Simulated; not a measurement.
# K3Rh6P6, PBE: a self-consistent calculation at fixed positions

Program: an electronic-structure code (development build), plane waves with its own PAW datasets. The cell is a slab in vacuum. It was generated, and needn't be a real material.

## Input

Lengths are in Å, energies in eV and positions fractional. Keys for the starting density, mixing and convergence are left out.

```yaml
crystal:
  lattice:
    - [3.866645, 0.0, 0.0]
    - [-0.076169, 3.839016, 0.0]
    - [0.0, 0.0, 30.930032]
  atoms:
    - { symbol: K, position: [0.0774, 0.899189, 0.031555] }
    - { symbol: K, position: [0.577976, 0.435964, 0.235894] }
    - { symbol: K, position: [0.073565, 0.905178, 0.446661] }
    - { symbol: Rh, position: [0.106687, 0.407639, 0.132606] }
    - { symbol: Rh, position: [0.596993, 0.902137, 0.33341] }
    - { symbol: Rh, position: [0.091854, 0.415844, 0.548347] }
    - { symbol: Rh, position: [0.57964, 0.912442, 0.13187] }
    - { symbol: Rh, position: [0.094622, 0.425102, 0.342876] }
    - { symbol: Rh, position: [0.634624, 0.902274, 0.546397] }
    - { symbol: P, position: [0.596318, 0.389557, 0.089843] }
    - { symbol: P, position: [0.095531, 0.880252, 0.294537] }
    - { symbol: P, position: [0.624428, 0.358135, 0.507492] }
    - { symbol: P, position: [0.07102, 0.919655, 0.1736] }
    - { symbol: P, position: [0.587376, 0.405972, 0.385959] }
    - { symbol: P, position: [0.070311, 0.927846, 0.589906] }
kpoints:
  mp_grid: { grid: [5, 5, 1], shift: [0.5, 0.5, 0.0] }
magnetization:
  spin_polarized: false
scf:
  occupations: { method: fermi_dirac }
  lower_state_search: "off"
hamiltonian:
  pseudopotentials: { kind: paw }
  xc: pbe
basis:
  ecutwfc: 420
```

## Result

- Free energy: -47573.6613 eV per cell, -3171.5774 eV per atom (its zero depends on the PAW datasets)
- Energy extrapolated to zero smearing: -47573.5740 eV per cell
- Valence electrons: 159
- k-points at the start of the run: 13
- Spin: not polarised

Electrons near each atom are the smooth valence density's integral over a sphere (radii in Å: K 1.40, Rh 1.40, P 1.39). The spheres may overlap, only waves up to 11 Å⁻¹ are summed, and the values aren't ionic charges.

| Atom | Electrons |
|---|---|
| K 1 | 7.85 |
| K 2 | 7.88 |
| K 3 | 7.88 |
| Rh 4 | 16.72 |
| Rh 5 | 16.56 |
| Rh 6 | 16.75 |
| Rh 7 | 16.72 |
| Rh 8 | 16.55 |
| Rh 9 | 16.86 |
| P 10 | 5.03 |
| P 11 | 4.97 |
| P 12 | 5.27 |
| P 13 | 5.04 |
| P 14 | 4.70 |
| P 15 | 4.97 |

Long-wave Fourier components of the smooth valence density, as its integral over the cell times exp(-iG·r), in electrons:

| h k l | d, Å | Re | Im |
|---|---|---|---|
| 0 0 1 | 30.930 | -34.0 | -69.6 |
| 0 0 2 | 15.465 | 18.7 | -27.4 |
| 0 0 3 | 10.310 | -17.0 | -0.57 |
| 0 0 4 | 7.732 | -28.2 | -49.8 |
| 0 0 5 | 6.186 | -22.8 | 67.5 |
| 0 0 6 | 5.155 | 21.8 | -9.17 |
| 0 0 7 | 4.419 | 21.1 | 10.0 |
| 0 0 8 | 3.866 | -2.53 | -3.32 |
| 1 0 0 | 3.866 | 7.21 | -0.66 |
| 0 1 0 | 3.839 | 3.67 | 5.71 |
| 1 0 1 | 3.836 | -4.17 | -0.24 |
| 1 0 -1 | 3.836 | -3.20 | -8.12 |
| 0 1 1 | 3.810 | 2.45 | 2.14 |
| 0 1 -1 | 3.810 | 0.35 | -3.43 |

This state isn't known to be the ground state.
